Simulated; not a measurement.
# Fe4O4Cl4, PBE +U: a self-consistent calculation at fixed positions

Program: an electronic-structure code (development build), plane waves with its own PAW datasets. The cell matches entry 1010309 of the Crystallography Open Database, at 1.002 times its volume per atom.

## Input

Lengths are in Å, energies in eV and positions fractional. Keys for the starting density, mixing and convergence are left out.

```yaml
crystal:
  lattice:
    - [3.75307476, 7.95651849, 0.0]
    - [0.0, 7.95651849, 3.30270579]
    - [3.75307476, 0.0, 3.30270579]
  atoms:
    - { symbol: Fe, position: [0.2985, 0.7985, 0.7015], spin: 4.0 }
    - { symbol: Fe, position: [0.7985, 0.2985, 0.2015], spin: -4.0 }
    - { symbol: Fe, position: [0.2015, 0.7015, 0.2985], spin: 4.0 }
    - { symbol: Fe, position: [0.7015, 0.2015, 0.7985], spin: -4.0 }
    - { symbol: O, position: [0.4585, 0.4585, 0.5415], spin: 0.0 }
    - { symbol: O, position: [0.9585, 0.9585, 0.0415], spin: 0.0 }
    - { symbol: O, position: [0.0415, 0.0415, 0.4585], spin: 0.0 }
    - { symbol: O, position: [0.5415, 0.5415, 0.9585], spin: 0.0 }
    - { symbol: Cl, position: [0.1525, 0.1525, 0.8475], spin: 0.0 }
    - { symbol: Cl, position: [0.6525, 0.6525, 0.3475], spin: 0.0 }
    - { symbol: Cl, position: [0.3475, 0.3475, 0.1525], spin: 0.0 }
    - { symbol: Cl, position: [0.8475, 0.8475, 0.6525], spin: 0.0 }
kpoints:
  mp_grid: { grid: [4, 4, 4], shift: [0.5, 0.0, 0.5] }
magnetization:
  spin_polarized: true
scf:
  occupations: { method: fermi_dirac }
hamiltonian:
  pseudopotentials: { kind: paw }
  xc: pbe
  hubbard:
    projectors: all-electron-ortho-atomic
    sites: [{ species: Fe, l: d, u_eff: 6.92 }]
basis:
  ecutwfc: 420
```

## Result

- Free energy: -24499.6905 eV per cell, -2041.6409 eV per atom (its zero depends on the PAW datasets)
- Energy extrapolated to zero smearing: -24499.6905 eV per cell
- Valence electrons: 116
- k-points at the start of the run: 20
- Spin: collinear
- Total spin moment of the cell: about 0.0 μB

Electrons near each atom are the smooth valence density's integral over a sphere (radii in Å: Fe 1.40, O 0.95, Cl 1.28). The spheres may overlap, only waves up to 11 Å⁻¹ are summed, and the values aren't ionic charges. The spin moments are the program's own, from other spheres that don't overlap.

| Atom | Electrons | Spin moment, μB |
|---|---|---|
| Fe 1 | 15.83 | 3.79 |
| Fe 2 | 15.83 | -3.79 |
| Fe 3 | 15.83 | 3.79 |
| Fe 4 | 15.83 | -3.79 |
| O 5 | 5.78 | 0.00 |
| O 6 | 5.78 | 0.00 |
| O 7 | 5.78 | 0.00 |
| O 8 | 5.78 | 0.00 |
| Cl 9 | 6.28 | 0.00 |
| Cl 10 | 6.28 | 0.00 |
| Cl 11 | 6.28 | 0.00 |
| Cl 12 | 6.28 | 0.00 |

Long-wave Fourier components of the smooth valence density, as its integral over the cell times exp(-iG·r), in electrons:

| h k l | d, Å | Re | Im |
|---|---|---|---|
| 1 1 0 | 7.957 | 60.3 | 0.00 |
| 2 2 0 | 3.978 | 12.9 | 0.00 |
| 2 1 1 | 3.394 | 0.00 | -32.7 |
| 0 1 -1 | 3.394 | 0.00 | -32.7 |
| 1 2 1 | 3.050 | 0.00 | 21.0 |
| 1 0 -1 | 3.050 | 0.00 | 21.0 |
| 1 2 -1 | 2.730 | 0.00 | -17.6 |
| 3 2 1 | 2.730 | 0.00 | -17.6 |
| 3 3 0 | 2.652 | -0.66 | 0.00 |
| 2 3 1 | 2.541 | 0.00 | 58.2 |
| 2 1 -1 | 2.541 | 0.00 | 58.2 |
| 1 1 2 | 2.479 | -13.9 | 0.00 |
| 1 -1 0 | 2.479 | -13.9 | 0.00 |
| 0 0 2 | 2.367 | -21.4 | 0.00 |

This state isn't known to be the ground state.
